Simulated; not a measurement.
# Cu2La2Se2O2, r2SCAN +U: a self-consistent calculation at fixed positions

Program: an electronic-structure code (development build), plane waves with its own PAW datasets. The cell matches entry 1532344 of the Crystallography Open Database, at 0.978 times its volume per atom.

## Input

Lengths are in Å, energies in eV and positions fractional. Keys for the starting density, mixing and convergence are left out.

```yaml
crystal:
  lattice:
    - [4.03767902, 0.0, 0.0]
    - [0.0, 4.03767902, 0.0]
    - [0.0, 0.0, 8.73381684]
  atoms:
    - { symbol: Cu, position: [0.25, 0.75, 0.5] }
    - { symbol: Cu, position: [0.75, 0.25, 0.5] }
    - { symbol: La, position: [0.25, 0.25, 0.1398] }
    - { symbol: La, position: [0.75, 0.75, 0.8602] }
    - { symbol: Se, position: [0.25, 0.25, 0.6698] }
    - { symbol: Se, position: [0.75, 0.75, 0.3302] }
    - { symbol: O, position: [0.25, 0.75, 0.0] }
    - { symbol: O, position: [0.75, 0.25, 0.0] }
kpoints:
  mp_grid: { grid: [5, 5, 2], shift: [0.0, 0.0, 0.0] }
magnetization:
  spin_polarized: true
scf:
  occupations: { method: fermi_dirac }
hamiltonian:
  pseudopotentials: { kind: paw }
  xc: r2scan
  hubbard:
    projectors: all-electron-ortho-atomic
    sites: [{ species: Cu, l: d, u: 5.7, j: 0.73 }]
total_charge: -1
basis:
  ecutwfc: 500
```

## Result

- Free energy: -37882.7562 eV per cell, -4735.3445 eV per atom (its zero depends on the PAW datasets)
- Energy extrapolated to zero smearing: -37882.6689 eV per cell
- Valence electrons: 105
- k-points at the start of the run: 12
- Spin: collinear, with every site's spin moment under 0.01 μB

Electrons near each atom are the smooth valence density's integral over a sphere (radii in Å: Cu 1.40, La 1.40, Se 1.40, O 0.95). The spheres may overlap, only waves up to 11 Å⁻¹ are summed, and the values aren't ionic charges.

| Atom | Electrons |
|---|---|
| Cu 1 | 18.57 |
| Cu 2 | 18.57 |
| La 3 | 8.43 |
| La 4 | 8.43 |
| Se 5 | 15.27 |
| Se 6 | 15.27 |
| O 7 | 5.80 |
| O 8 | 5.80 |

Long-wave Fourier components of the smooth valence density, as its integral over the cell times exp(-iG·r), in electrons:

| h k l | d, Å | Re | Im |
|---|---|---|---|
| 0 0 1 | 8.734 | -27.5 | 0.00 |
| 0 0 2 | 4.367 | 27.5 | 0.00 |
| 0 1 1 | 3.665 | 13.2 | 0.00 |
| 0 1 -1 | 3.665 | -13.2 | 0.00 |
| 1 0 1 | 3.665 | 13.2 | 0.00 |
| 1 0 -1 | 3.665 | -13.2 | 0.00 |
| 0 1 2 | 2.965 | -26.1 | 0.00 |
| 0 1 -2 | 2.965 | 26.1 | 0.00 |
| 1 0 2 | 2.965 | -26.1 | 0.00 |
| 1 0 -2 | 2.965 | 26.1 | 0.00 |
| 0 0 3 | 2.911 | -5.25 | 0.00 |
| 1 1 0 | 2.855 | 8.98 | 0.00 |
| 1 -1 0 | 2.855 | -8.98 | 0.00 |
| 1 1 1 | 2.714 | -13.8 | 0.00 |

This state isn't known to be the ground state.
